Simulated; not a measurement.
# Er2Cl2O2, HSE06: a self-consistent calculation at fixed positions

Program: an electronic-structure code (development build), plane waves with its own PAW datasets. The cell is a known structure type with other elements put in, at an estimated volume. It was generated, and needn't be a real material.

## Input

Lengths are in Å, energies in eV and positions fractional. Keys for the starting density, mixing and convergence are left out.

```yaml
crystal:
  lattice:
    - [3.936837, 0.0, 0.0]
    - [0.0, 3.936837, 0.0]
    - [0.0, 0.0, 6.577418]
  atoms:
    - { symbol: Er, position: [0.25, 0.25, 0.17558], spin: 3.0 }
    - { symbol: Er, position: [0.75, 0.75, 0.82442], spin: -3.0 }
    - { symbol: Cl, position: [0.25, 0.25, 0.62991] }
    - { symbol: Cl, position: [0.75, 0.75, 0.37009] }
    - { symbol: O, position: [0.75, 0.25, 0.0] }
    - { symbol: O, position: [0.25, 0.75, 0.0] }
kpoints:
  mp_grid: { grid: [5, 5, 3], shift: [0, 0, 0] }
magnetization:
  spin_polarized: true
scf:
  occupations: { method: fermi_dirac }
hamiltonian:
  pseudopotentials: { kind: paw }
  xc: hse06
basis:
  ecutwfc: 420
```

## Result

- Free energy: -27483.0449 eV per cell, -4580.5075 eV per atom (its zero depends on the PAW datasets)
- Energy extrapolated to zero smearing: -27483.0449 eV per cell
- Valence electrons: 70
- k-points at the start of the run: 12
- Spin: collinear
- Total spin moment of the cell: about 0.0 μB

Electrons near each atom are the smooth valence density's integral over a sphere (radii in Å: Er 1.40, Cl 1.28, O 0.95). The spheres may overlap, only waves up to 11 Å⁻¹ are summed, and the values aren't ionic charges. The spin moments are the program's own, from other spheres that don't overlap.

| Atom | Electrons | Spin moment, μB |
|---|---|---|
| Er 1 | 19.78 | 2.97 |
| Er 2 | 19.78 | -2.97 |
| Cl 3 | 6.29 | 0.00 |
| Cl 4 | 6.29 | 0.00 |
| O 5 | 5.77 | 0.00 |
| O 6 | 5.77 | 0.00 |

Long-wave Fourier components of the smooth valence density, as its integral over the cell times exp(-iG·r), in electrons:

| h k l | d, Å | Re | Im |
|---|---|---|---|
| 0 0 1 | 6.577 | 20.9 | 0.00 |
| 0 1 1 | 3.378 | -21.5 | -0.01 |
| 0 1 -1 | 3.378 | 21.5 | 0.01 |
| 1 0 1 | 3.378 | -21.5 | -0.01 |
| 1 0 -1 | 3.378 | 21.5 | 0.01 |
| 0 0 2 | 3.289 | -8.68 | 0.00 |
| 1 1 0 | 2.784 | -24.8 | -0.02 |
| 1 -1 0 | 2.784 | 24.8 | 0.00 |
| 1 1 1 | 2.564 | 0.37 | -0.01 |
| 1 1 -1 | 2.564 | 0.37 | -0.01 |
| 1 -1 1 | 2.564 | -0.37 | 0.00 |
| 1 -1 -1 | 2.564 | -0.37 | 0.00 |
| 0 1 2 | 2.524 | -25.7 | 0.00 |
| 0 1 -2 | 2.524 | 25.7 | 0.00 |

This state isn't known to be the ground state. A hybrid can settle in a wrong state on a partly filled d or f shell, so these values are doubtful.
